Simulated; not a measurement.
# CrRhF4, a composed functional: a self-consistent calculation at fixed positions

Program: an electronic-structure code (development build), plane waves with its own PAW datasets. The cell is a crystal's, with a point defect. It was generated, and needn't be a real material.

## Input

Lengths are in Å, energies in eV and positions fractional. Keys for the starting density, mixing and convergence are left out.

```yaml
crystal:
  lattice:
    - [5.470431, 0.027823, -0.054017]
    - [0.025033, 4.75317, -0.003645]
    - [-0.028391, -0.002129, 2.885165]
  atoms:
    - { symbol: Cr, position: [0.017147, 0.032107, 0.024439], spin: 3.0 }
    - { symbol: Rh, position: [0.481681, 0.536787, 0.509109], spin: -1.0 }
    - { symbol: F, position: [0.332024, 0.27313, 0.98193], spin: 0.0 }
    - { symbol: F, position: [0.653176, 0.739386, 0.008675], spin: 0.0 }
    - { symbol: F, position: [0.839793, 0.22095, 0.478932], spin: 0.0 }
    - { symbol: F, position: [0.118715, 0.795417, 0.514929], spin: 0.0 }
kpoints:
  mp_grid: { grid: [4, 4, 6], shift: [0, 0, 0] }
magnetization:
  spin_polarized: true
scf:
  occupations: { method: fermi_dirac, width: 0.0656 }
hamiltonian:
  pseudopotentials: { kind: paw }
  xc: { exchange: pbesol, correlation: pbesol, exx: { coeff: 0.103 } }
basis:
  ecutwfc: 420
```

## Result

- Free energy: -12902.7264 eV per cell, -2150.4544 eV per atom (its zero depends on the PAW datasets)
- Energy extrapolated to zero smearing: -12902.7262 eV per cell
- Valence electrons: 59
- k-points at the start of the run: 52
- Spin: collinear
- Total spin moment of the cell: about 3.0 μB

Electrons near each atom are the smooth valence density's integral over a sphere (radii in Å: Cr 1.40, Rh 1.40, F 0.96). The spheres may overlap, only waves up to 11 Å⁻¹ are summed, and the values aren't ionic charges. The spin moments are the program's own, from other spheres that don't overlap.

| Atom | Electrons | Spin moment, μB |
|---|---|---|
| Cr 1 | 13.93 | 2.85 |
| Rh 2 | 16.29 | -0.53 |
| F 3 | 6.74 | 0.02 |
| F 4 | 6.75 | 0.00 |
| F 5 | 6.76 | 0.00 |
| F 6 | 6.79 | -0.01 |

Long-wave Fourier components of the smooth valence density, as its integral over the cell times exp(-iG·r), in electrons:

| h k l | d, Å | Re | Im |
|---|---|---|---|
| 1 0 0 | 5.469 | -1.08 | -2.15 |
| 0 1 0 | 4.753 | -0.51 | 0.74 |
| 1 1 0 | 3.606 | 23.1 | -3.76 |
| 1 -1 0 | 3.569 | 25.0 | 4.67 |
| 0 0 1 | 2.885 | -1.30 | -0.71 |
| 2 0 0 | 2.735 | 12.0 | -0.50 |
| 1 0 -1 | 2.573 | 4.48 | 1.09 |
| 1 0 1 | 2.531 | 7.35 | -2.80 |
| 0 1 -1 | 2.468 | 14.0 | -1.73 |
| 0 1 1 | 2.465 | 12.7 | -5.28 |
| 2 1 0 | 2.381 | 15.8 | -0.94 |
| 0 2 0 | 2.377 | -2.42 | -5.37 |
| 2 -1 0 | 2.360 | -16.2 | -7.76 |
| 1 1 -1 | 2.268 | -14.7 | -1.00 |

This state isn't known to be the ground state.
